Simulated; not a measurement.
# S4HgAl2, PBE: a self-consistent calculation at fixed positions

Program: an electronic-structure code (development build), plane waves with its own PAW datasets. The cell is a known structure type with other elements put in, at an estimated volume. It was generated, and needn't be a real material.

## Input

Lengths are in Å, energies in eV and positions fractional. Keys for the starting density, mixing and convergence are left out.

```yaml
crystal:
  lattice:
    - [0.0, 5.654965, 0.0]
    - [5.654965, 0.0, 0.0]
    - [2.827482, 2.827482, -5.24436]
  atoms:
    - { symbol: S, position: [0.37, 0.38, 0.74] }
    - { symbol: S, position: [0.62, 0.11, 0.26] }
    - { symbol: S, position: [0.89, 0.88, 0.74] }
    - { symbol: S, position: [0.12, 0.63, 0.26] }
    - { symbol: Hg, position: [0.5, 0.5, 0.0] }
    - { symbol: Al, position: [0.75, 0.25, 0.5] }
    - { symbol: Al, position: [0.0, 0.0, 0.0] }
kpoints:
  mp_grid: { grid: [4, 4, 4], shift: [0.0, 0.0, 0.0] }
magnetization:
  spin_polarized: false
scf:
  occupations: { method: fermi_dirac, width: 0.0379 }
  lower_state_search: "off"
hamiltonian:
  pseudopotentials: { kind: paw }
  xc: pbe
basis:
  ecutwfc: 420
```

## Result

- Free energy: -18501.8052 eV per cell, -2643.1150 eV per atom (its zero depends on the PAW datasets)
- Energy extrapolated to zero smearing: -18501.8052 eV per cell
- Valence electrons: 50
- k-points at the start of the run: 14
- Spin: not polarised

Electrons near each atom are the smooth valence density's integral over a sphere (radii in Å: S 1.32, Hg 1.40, Al 1.40). The spheres may overlap, only waves up to 11 Å⁻¹ are summed, and the values aren't ionic charges.

| Atom | Electrons |
|---|---|
| S 1 | 5.37 |
| S 2 | 5.37 |
| S 3 | 5.37 |
| S 4 | 5.37 |
| Hg 5 | 18.74 |
| Al 6 | 2.06 |
| Al 7 | 2.07 |

Long-wave Fourier components of the smooth valence density, as its integral over the cell times exp(-iG·r), in electrons:

| h k l | d, Å | Re | Im |
|---|---|---|---|
| 0 0 1 | 5.244 | 15.6 | 0.00 |
| 0 1 0 | 4.978 | -14.6 | -1.04 |
| 0 1 1 | 4.978 | -14.6 | 1.04 |
| 1 0 0 | 4.978 | -14.6 | 1.04 |
| 1 0 1 | 4.978 | -14.6 | -1.04 |
| 1 1 1 | 3.999 | 14.9 | 0.00 |
| 1 -1 0 | 3.999 | 14.9 | 0.00 |
| 1 1 0 | 3.180 | 14.2 | 11.6 |
| 1 -1 1 | 3.180 | 14.2 | 11.6 |
| 1 -1 -1 | 3.180 | 14.2 | -11.6 |
| 1 1 2 | 3.180 | 14.2 | -11.6 |
| 0 1 2 | 2.974 | -12.3 | -0.47 |
| 0 1 -1 | 2.974 | -12.3 | 0.47 |
| 1 0 2 | 2.974 | -12.3 | 0.47 |

This state isn't known to be the ground state.
